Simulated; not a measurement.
# Cs2S, a composed functional: a self-consistent calculation at fixed positions

Program: an electronic-structure code (development build), plane waves with its own PAW datasets. The cell is a known structure type with other elements put in, then strained and with its atoms displaced. It was generated, and needn't be a real material.

## Input

Lengths are in Å, energies in eV and positions fractional. Keys for the starting density, mixing and convergence are left out.

```yaml
crystal:
  lattice:
    - [0.047924, 4.184372, 4.200487]
    - [4.248623, -0.029152, 4.277563]
    - [4.169671, 4.182496, 0.0498]
  atoms:
    - { symbol: Cs, position: [0.23796, 0.243164, 0.261697] }
    - { symbol: Cs, position: [0.742578, 0.752394, 0.744679] }
    - { symbol: S, position: [0.997046, 0.004773, 0.009407] }
kpoints:
  mp_grid: { grid: [2, 2, 2], shift: [0, 0, 0] }
magnetization:
  spin_polarized: false
scf:
  occupations: { method: cold, width: 0.1937 }
hamiltonian:
  pseudopotentials: { kind: paw }
  xc:
    exchange: pbe
    correlation: pbe
    exx: { coeff: 0.401, omega: 0.236 }
basis:
  ecutwfc: 420
```

## Result

The hybrid ran on the mesh above. Its free energy and density were then corrected to a 4×4×4 mesh, by adding the change that a PBE run showed between the two meshes.

- Free energy: -12263.5263 eV per cell, -4087.8421 eV per atom (its zero depends on the PAW datasets)
- Valence electrons: 24
- k-points at the start of the run: 8
- Spin: not polarised

Electrons near each atom are the smooth valence density's integral over a sphere (radii in Å: Cs 1.40, S 1.32). The spheres may overlap, only waves up to 11 Å⁻¹ are summed, and the values aren't ionic charges.

| Atom | Electrons |
|---|---|
| Cs 1 | 6.69 |
| Cs 2 | 6.69 |
| S 3 | 5.21 |

Long-wave Fourier components of the smooth valence density, as its integral over the cell times exp(-iG·r), in electrons:

| h k l | d, Å | Re | Im |
|---|---|---|---|
| 0 1 0 | 4.920 | 5.26 | -0.14 |
| 1 1 1 | 4.875 | 5.01 | -0.34 |
| 1 0 0 | 4.801 | 5.02 | 0.10 |
| 0 0 1 | 4.798 | 4.26 | -0.28 |
| 1 1 0 | 4.213 | -5.62 | -0.79 |
| 1 0 1 | 4.198 | -5.63 | -0.57 |
| 0 1 1 | 4.184 | -5.64 | -0.31 |
| 1 2 1 | 3.014 | 8.65 | 0.15 |
| 0 1 -1 | 2.983 | 8.47 | 0.28 |
| 1 -1 0 | 2.974 | 8.43 | 0.40 |
| 2 1 1 | 2.964 | 8.34 | 0.54 |
| 1 1 2 | 2.953 | 8.27 | -0.13 |
| 1 0 -1 | 2.925 | 8.10 | 0.65 |
| 1 2 0 | 2.565 | 1.48 | -0.10 |

This state isn't known to be the ground state.
